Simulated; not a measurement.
# NaO3Ni2, a composed functional: a self-consistent calculation at fixed positions

Program: an electronic-structure code (development build), plane waves with its own PAW datasets. The cell is a known structure type with other elements put in, at an estimated volume. It was generated, and needn't be a real material.

## Input

Lengths are in Å, energies in eV and positions fractional. Keys for the starting density, mixing and convergence are left out.

```yaml
crystal:
  lattice:
    - [3.03055799, 0.0, 0.0]
    - [-1.515279, 2.62454085, 0.0]
    - [0.0, 0.0, 7.73602876]
  atoms:
    - { symbol: Na, position: [0.0, 0.0, 0.5] }
    - { symbol: O, position: [0.33333, 0.66667, 0.665] }
    - { symbol: O, position: [0.66667, 0.33333, 0.335] }
    - { symbol: O, position: [0.0, 0.0, 0.0] }
    - { symbol: Ni, position: [0.33333, 0.66667, 0.1647], spin: 2.0 }
    - { symbol: Ni, position: [0.66667, 0.33333, 0.8353], spin: -2.0 }
kpoints:
  mp_grid: { grid: [4, 4, 1], shift: [0, 0, 0] }
magnetization:
  spin_polarized: true
scf:
  occupations: { method: cold, width: 0.0107 }
hamiltonian:
  pseudopotentials: { kind: paw }
  xc: { preset: r2scan0, exx: 0.195 }
basis:
  ecutwfc: 500
```

## Result

The hybrid ran on the mesh above. Its free energy and density were then corrected to a 7×7×3 mesh, by adding the change that an r2SCAN run showed between the two meshes.

- Free energy: -14878.7252 eV per cell, -2479.7875 eV per atom (its zero depends on the PAW datasets)
- Valence electrons: 63
- Spin: collinear
- Total spin moment of the cell: about 0.1 μB

Electrons near each atom are the smooth valence density's integral over a sphere (radii in Å: Na 1.40, O 0.95, Ni 1.38). The spheres may overlap, only waves up to 11 Å⁻¹ are summed, and the values aren't ionic charges. The spin moments are the program's own, from other spheres that don't overlap.

| Atom | Electrons | Spin moment, μB |
|---|---|---|
| Na 1 | 9.00 | 0.00 |
| O 2 | 5.60 | 0.38 |
| O 3 | 5.62 | -0.28 |
| O 4 | 5.73 | -0.01 |
| Ni 5 | 17.23 | 1.70 |
| Ni 6 | 17.23 | -1.68 |

Long-wave Fourier components of the smooth valence density, as its integral over the cell times exp(-iG·r), in electrons:

| h k l | d, Å | Re | Im |
|---|---|---|---|
| 0 0 1 | 7.736 | 8.77 | -0.03 |
| 0 0 2 | 3.868 | -6.60 | 0.04 |
| 0 1 0 | 2.624 | -6.22 | -0.02 |
| 1 -1 0 | 2.624 | -6.27 | 0.01 |
| 1 0 0 | 2.624 | -6.22 | 0.02 |
| 0 0 3 | 2.579 | -19.2 | 0.00 |
| 0 1 1 | 2.485 | 5.87 | 0.02 |
| 0 1 -1 | 2.485 | -18.9 | 0.00 |
| 1 -1 1 | 2.485 | 5.82 | 0.00 |
| 1 -1 -1 | 2.485 | -18.8 | 0.00 |
| 1 0 1 | 2.485 | -18.9 | 0.00 |
| 1 0 -1 | 2.485 | 5.87 | -0.02 |
| 0 1 2 | 2.172 | 38.0 | 0.00 |
| 0 1 -2 | 2.172 | -6.06 | 0.01 |

This state isn't known to be the ground state.
